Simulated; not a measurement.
# RbP3Zr, r2SCAN50: a self-consistent calculation at fixed positions

Program: an electronic-structure code (development build), plane waves with its own PAW datasets. The cell is a known structure type with other elements put in, then strained and with its atoms displaced. It was generated, and needn't be a real material.

## Input

Lengths are in Å, energies in eV and positions fractional. Keys for the starting density, mixing and convergence are left out.

```yaml
crystal:
  lattice:
    - [4.389204, 0.041182, 0.027267]
    - [0.041182, 4.502098, 0.032567]
    - [0.027267, 0.032567, 4.544793]
  atoms:
    - { symbol: Rb, position: [0.002367, 0.995443, 0.998467] }
    - { symbol: P, position: [0.481724, 0.502589, 0.011053] }
    - { symbol: P, position: [0.017313, 0.503212, 0.488912] }
    - { symbol: P, position: [0.460988, 0.985083, 0.495687] }
    - { symbol: Zr, position: [0.500815, 0.504041, 0.492688] }
kpoints:
  mp_grid: { grid: [3, 2, 2], shift: [0, 0, 0] }
magnetization:
  spin_polarized: false
scf:
  occupations: { method: fermi_dirac }
hamiltonian:
  pseudopotentials: { kind: paw }
  xc: r2scan50
basis:
  ecutwfc: 500
```

## Result

The hybrid ran on the mesh above. Its free energy and density were then corrected to a 4×4×4 mesh, by adding the change that an r2SCAN run showed between the two meshes.

- Free energy: -9742.5516 eV per cell, -1948.5103 eV per atom (its zero depends on the PAW datasets)
- Valence electrons: 36
- k-points at the start of the run: 8
- Spin: not polarised

Electrons near each atom are the smooth valence density's integral over a sphere (radii in Å: Rb 1.40, P 1.39, Zr 1.40). The spheres may overlap, only waves up to 11 Å⁻¹ are summed, and the values aren't ionic charges.

| Atom | Electrons |
|---|---|
| Rb 1 | 7.62 |
| P 2 | 4.84 |
| P 3 | 5.01 |
| P 4 | 4.84 |
| Zr 5 | 11.51 |

Long-wave Fourier components of the smooth valence density, as its integral over the cell times exp(-iG·r), in electrons:

| h k l | d, Å | Re | Im |
|---|---|---|---|
| 0 0 1 | 4.544 | -5.62 | -0.89 |
| 0 1 0 | 4.501 | -5.66 | 0.83 |
| 1 0 0 | 4.388 | -5.44 | -1.50 |
| 0 1 1 | 3.221 | 9.06 | 0.33 |
| 1 0 1 | 3.176 | 8.82 | 0.85 |
| 0 1 -1 | 3.175 | 8.91 | -0.84 |
| 1 1 0 | 3.171 | 9.03 | -0.34 |
| 1 0 -1 | 3.138 | 8.76 | -0.02 |
| 1 -1 0 | 3.114 | 8.78 | 0.15 |
| 1 1 1 | 2.624 | 1.97 | 0.36 |
| 1 1 -1 | 2.578 | 1.81 | 0.74 |
| 1 -1 -1 | 2.570 | 1.80 | 0.09 |
| 1 -1 1 | 2.567 | 1.81 | -0.27 |
| 0 0 2 | 2.272 | 8.57 | 0.44 |

This state isn't known to be the ground state.
